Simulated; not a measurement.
# Co5Dy, r2SCAN: a self-consistent calculation at fixed positions

Program: an electronic-structure code (development build), plane waves with its own PAW datasets. The cell is strained, with displaced atoms. It was generated, and needn't be a real material.

## Input

Lengths are in Å, energies in eV and positions fractional. Keys for the starting density, mixing and convergence are left out.

```yaml
crystal:
  lattice:
    - [2.626305, 4.428617, -0.174763]
    - [-2.533459, 4.375012, -0.105552]
    - [-0.056032, -0.131023, 3.920887]
  atoms:
    - { symbol: Co, position: [0.3265, 0.32617, 0.008813] }
    - { symbol: Co, position: [0.71931, 0.649101, 0.034917] }
    - { symbol: Co, position: [0.488881, 0.503318, 0.504319] }
    - { symbol: Co, position: [0.48507, 0.017272, 0.500815] }
    - { symbol: Co, position: [0.986895, 0.518939, 0.491427] }
    - { symbol: Dy, position: [0.972698, 0.995705, 0.985088] }
kpoints:
  mp_grid: { grid: [4, 4, 5], shift: [0.0, 0.5, 0.5] }
magnetization:
  spin_polarized: false
scf:
  occupations: { method: gaussian, width: 0.0128 }
  lower_state_search: standard
hamiltonian:
  pseudopotentials: { kind: paw }
  xc: r2scan
basis:
  ecutwfc: 500
```

## Result

- Free energy: -36267.9319 eV per cell, -6044.6553 eV per atom (its zero depends on the PAW datasets)
- Energy extrapolated to zero smearing: -36267.9310 eV per cell
- Valence electrons: 105
- k-points at the start of the run: 40
- Spin: not polarised

Electrons near each atom are the smooth valence density's integral over a sphere (radii in Å: Co 1.39, Dy 1.40). The spheres may overlap, only waves up to 11 Å⁻¹ are summed, and the values aren't ionic charges.

| Atom | Electrons |
|---|---|
| Co 1 | 16.78 |
| Co 2 | 16.92 |
| Co 3 | 16.70 |
| Co 4 | 16.75 |
| Co 5 | 16.98 |
| Dy 6 | 17.82 |

Long-wave Fourier components of the smooth valence density, as its integral over the cell times exp(-iG·r), in electrons:

| h k l | d, Å | Re | Im |
|---|---|---|---|
| 1 0 0 | 4.487 | -8.78 | 2.90 |
| 0 1 0 | 4.411 | -14.4 | -0.31 |
| 1 1 0 | 4.394 | -17.7 | 5.81 |
| 0 0 1 | 3.914 | 0.32 | -2.78 |
| 1 0 -1 | 3.035 | 14.9 | 3.18 |
| 1 1 -1 | 3.021 | 11.0 | -1.92 |
| 0 1 -1 | 2.942 | 10.2 | -4.78 |
| 0 1 1 | 2.913 | 13.4 | 2.19 |
| 1 0 1 | 2.870 | 18.2 | 4.88 |
| 1 1 1 | 2.833 | 7.25 | 6.60 |
| 1 -1 0 | 2.579 | 21.8 | -6.98 |
| 2 1 0 | 2.569 | 20.0 | -1.55 |
| 1 2 0 | 2.526 | 21.7 | 2.02 |
| 2 0 0 | 2.243 | 24.5 | 13.1 |

This state isn't known to be the ground state.
